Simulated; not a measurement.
# GaHSeB, PBE: a self-consistent calculation at fixed positions

Program: an electronic-structure code (development build), plane waves with its own PAW datasets. The cell is a known structure type with other elements put in, then strained and with its atoms displaced. It was generated, and needn't be a real material.

## Input

Lengths are in Å, energies in eV and positions fractional. Keys for the starting density, mixing and convergence are left out.

```yaml
crystal:
  lattice:
    - [1.946865, 3.398496, 0.002016]
    - [-2.032414, 3.447888, 0.014978]
    - [-0.014988, 0.011345, 4.590931]
  atoms:
    - { symbol: Ga, position: [0.64213, 0.717043, 0.599645] }
    - { symbol: H, position: [0.653078, 0.691119, 0.903788] }
    - { symbol: Se, position: [0.316829, 0.395139, 0.44485] }
    - { symbol: B, position: [0.943926, 0.999175, 0.974324] }
kpoints:
  mp_grid: { grid: [5, 5, 4], shift: [0.5, 0.0, 0.0] }
magnetization:
  spin_polarized: false
scf:
  occupations: { method: fermi_dirac }
  lower_state_search: "off"
hamiltonian:
  pseudopotentials: { kind: paw }
  xc: pbe
basis:
  ecutwfc: 420
```

## Result

- Free energy: -9419.0689 eV per cell, -2354.7672 eV per atom (its zero depends on the PAW datasets)
- Energy extrapolated to zero smearing: -9419.0353 eV per cell
- Valence electrons: 33
- k-points at the start of the run: 51
- Spin: not polarised

Electrons near each atom are the smooth valence density's integral over a sphere (radii in Å: Ga 1.40, H 0.66, Se 1.40, B 1.15). The spheres may overlap, only waves up to 11 Å⁻¹ are summed, and the values aren't ionic charges.

| Atom | Electrons |
|---|---|
| Ga 1 | 12.49 |
| H 2 | 0.75 |
| Se 3 | 15.08 |
| B 4 | 2.01 |

Long-wave Fourier components of the smooth valence density, as its integral over the cell times exp(-iG·r), in electrons:

| h k l | d, Å | Re | Im |
|---|---|---|---|
| 0 0 1 | 4.591 | -18.5 | 2.64 |
| 0 1 0 | 3.477 | -10.1 | 2.96 |
| 1 1 0 | 3.422 | -7.91 | 3.86 |
| 1 0 0 | 3.403 | -9.85 | -2.09 |
| 0 1 1 | 2.783 | 2.44 | 1.32 |
| 0 1 -1 | 2.761 | 17.3 | -2.18 |
| 1 1 1 | 2.750 | 14.9 | -6.54 |
| 1 0 -1 | 2.738 | 16.4 | 5.92 |
| 1 1 -1 | 2.737 | -0.25 | -1.64 |
| 1 0 1 | 2.730 | 1.41 | 2.29 |
| 0 0 2 | 2.295 | 9.88 | -0.96 |
| 1 2 0 | 2.001 | 13.1 | -8.05 |
| 1 -1 0 | 1.989 | 13.8 | 7.05 |
| 2 1 0 | 1.958 | 15.0 | -1.20 |

This state isn't known to be the ground state.
